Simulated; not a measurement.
# Se4Cu2N10, a composed functional: a self-consistent calculation at fixed positions

Program: an electronic-structure code (development build), plane waves with its own PAW datasets. The cell is a known structure type with other elements put in, at an estimated volume. It was generated, and needn't be a real material.

## Input

Lengths are in Å, energies in eV and positions fractional. Keys for the starting density, mixing and convergence are left out.

```yaml
crystal:
  lattice:
    - [0.0, 4.93746, 0.0]
    - [6.279371, -2.46873, 0.0]
    - [3.029107, 0.0, -7.515059]
  atoms:
    - { symbol: Se, position: [0.2044, 0.2798, 0.17017] }
    - { symbol: Se, position: [0.9246, 0.7202, 0.32983] }
    - { symbol: Se, position: [0.7956, 0.7202, 0.82983] }
    - { symbol: Se, position: [0.0754, 0.2798, 0.67017] }
    - { symbol: Cu, position: [0.5, 0.0, 0.5] }
    - { symbol: Cu, position: [0.5, 0.0, 0.0] }
    - { symbol: "N", position: [0.882, 0.0, 0.25] }
    - { symbol: "N", position: [0.118, 0.0, 0.75] }
    - { symbol: "N", position: [0.4009, 0.2512, 0.3407] }
    - { symbol: "N", position: [0.1497, 0.7488, 0.1593] }
    - { symbol: "N", position: [0.5991, 0.7488, 0.6593] }
    - { symbol: "N", position: [0.8503, 0.2512, 0.8407] }
    - { symbol: "N", position: [0.3987, 0.2524, 0.0126] }
    - { symbol: "N", position: [0.1463, 0.7476, 0.4874] }
    - { symbol: "N", position: [0.6013, 0.7476, 0.9874] }
    - { symbol: "N", position: [0.8537, 0.2524, 0.5126] }
kpoints:
  mp_grid: { grid: [4, 3, 3], shift: [0.0, 0.5, 0.0] }
magnetization:
  spin_polarized: false
scf:
  occupations: { method: fermi_dirac }
  lower_state_search: "off"
hamiltonian:
  pseudopotentials: { kind: paw }
  xc: { exchange: { slater: 0.8, rpbe: 0.2 }, correlation: vwn5 }
basis:
  ecutwfc: 420
```

## Result

- Free energy: -38540.7600 eV per cell, -2408.7975 eV per atom (its zero depends on the PAW datasets)
- Energy extrapolated to zero smearing: -38540.5017 eV per cell
- Valence electrons: 152
- k-points at the start of the run: 19
- Spin: not polarised

Electrons near each atom are the smooth valence density's integral over a sphere (radii in Å: Se 1.40, Cu 1.40, N 1.02). The spheres may overlap, only waves up to 11 Å⁻¹ are summed, and the values aren't ionic charges.

| Atom | Electrons |
|---|---|
| Se 1 | 16.40 |
| Se 2 | 16.40 |
| Se 3 | 16.40 |
| Se 4 | 16.40 |
| Cu 5 | 18.94 |
| Cu 6 | 18.95 |
| N 7 | 4.79 |
| N 8 | 4.79 |
| N 9 | 4.83 |
| N 10 | 4.83 |
| N 11 | 4.83 |
| N 12 | 4.83 |
| N 13 | 4.81 |
| N 14 | 4.81 |
| N 15 | 4.81 |
| N 16 | 4.81 |

Long-wave Fourier components of the smooth valence density, as its integral over the cell times exp(-iG·r), in electrons:

| h k l | d, Å | Re | Im |
|---|---|---|---|
| 0 1 0 | 5.824 | 32.9 | 0.00 |
| 1 0 0 | 4.546 | -0.04 | 0.00 |
| 1 -1 0 | 4.546 | -0.04 | 0.00 |
| 1 0 1 | 4.168 | -28.5 | 0.00 |
| 1 -1 -1 | 4.168 | 28.5 | 0.00 |
| 0 1 2 | 3.888 | 0.09 | 0.00 |
| 0 0 2 | 3.757 | 6.66 | 0.00 |
| 1 0 -1 | 3.660 | 3.19 | 0.00 |
| 1 -1 1 | 3.660 | -3.19 | 0.00 |
| 1 1 1 | 3.171 | 18.7 | 0.00 |
| 1 -2 -1 | 3.171 | -18.7 | 0.00 |
| 1 0 2 | 3.129 | -76.2 | 0.00 |
| 1 -1 -2 | 3.129 | -76.2 | 0.00 |
| 1 1 0 | 3.052 | -55.8 | 0.00 |

This state isn't known to be the ground state.
